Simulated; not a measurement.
# Li2Nb2O4, a composed functional: a self-consistent calculation at fixed positions

Program: an electronic-structure code (development build), plane waves with its own PAW datasets. The cell is strained, with displaced atoms. It was generated, and needn't be a real material.

## Input

Lengths are in Å, energies in eV and positions fractional. Keys for the starting density, mixing and convergence are left out.

```yaml
crystal:
  lattice:
    - [1.488529, 2.556438, 0.013544]
    - [-1.412032, 2.512272, -0.017799]
    - [0.112226, -0.008796, 10.430098]
  atoms:
    - { symbol: Li, position: [0.956573, 0.007556, 0.009282] }
    - { symbol: Li, position: [0.00569, 0.988443, 0.507946] }
    - { symbol: Nb, position: [0.29274, 0.380743, 0.761561] }
    - { symbol: Nb, position: [0.559793, 0.639936, 0.265917] }
    - { symbol: O, position: [0.370243, 0.29434, 0.116367] }
    - { symbol: O, position: [0.683227, 0.693273, 0.621252] }
    - { symbol: O, position: [0.288104, 0.404407, 0.380086] }
    - { symbol: O, position: [0.665485, 0.66525, 0.871453] }
kpoints:
  mp_grid: { grid: [5, 5, 1], shift: [0, 0, 0] }
magnetization:
  spin_polarized: false
scf:
  occupations: { method: methfessel_paxton, width: 0.1348 }
hamiltonian:
  pseudopotentials: { kind: paw }
  xc:
    exchange: pbe
    correlation: pbe
    exx: { coeff: 0.114, omega: 0.162 }
basis:
  ecutwfc: 420
```

## Result

The hybrid ran on the mesh above. Its free energy and density were then corrected to a 7×7×2 mesh, by adding the change that a PBE run showed between the two meshes.

- Free energy: -11791.9801 eV per cell, -1473.9975 eV per atom (its zero depends on the PAW datasets)
- Valence electrons: 56
- k-points at the start of the run: 13
- Spin: not polarised

Electrons near each atom are the smooth valence density's integral over a sphere (radii in Å: Li 1.40, Nb 1.40, O 0.95). The spheres may overlap, only waves up to 11 Å⁻¹ are summed, and the values aren't ionic charges.

| Atom | Electrons |
|---|---|
| Li 1 | 3.55 |
| Li 2 | 3.57 |
| Nb 3 | 11.94 |
| Nb 4 | 12.18 |
| O 5 | 5.71 |
| O 6 | 5.72 |
| O 7 | 5.93 |
| O 8 | 5.87 |

Long-wave Fourier components of the smooth valence density, as its integral over the cell times exp(-iG·r), in electrons:

| h k l | d, Å | Re | Im |
|---|---|---|---|
| 0 0 1 | 10.428 | -0.42 | 0.38 |
| 0 0 2 | 5.214 | -14.2 | 2.83 |
| 0 0 3 | 3.476 | 0.39 | -1.02 |
| 0 0 4 | 2.607 | -1.62 | -5.90 |
| 1 0 0 | 2.550 | -10.4 | -2.52 |
| 1 1 0 | 2.534 | -5.44 | 1.07 |
| 1 0 1 | 2.487 | -3.44 | 3.78 |
| 0 1 0 | 2.484 | -11.3 | 1.56 |
| 1 0 -1 | 2.467 | 1.01 | -3.00 |
| 1 1 -1 | 2.463 | 0.39 | 5.70 |
| 1 1 1 | 2.461 | -0.72 | -4.52 |
| 0 1 -1 | 2.427 | 2.49 | -2.33 |
| 0 1 1 | 2.406 | -0.10 | -2.28 |
| 1 0 2 | 2.307 | 9.76 | 2.52 |

This state isn't known to be the ground state.
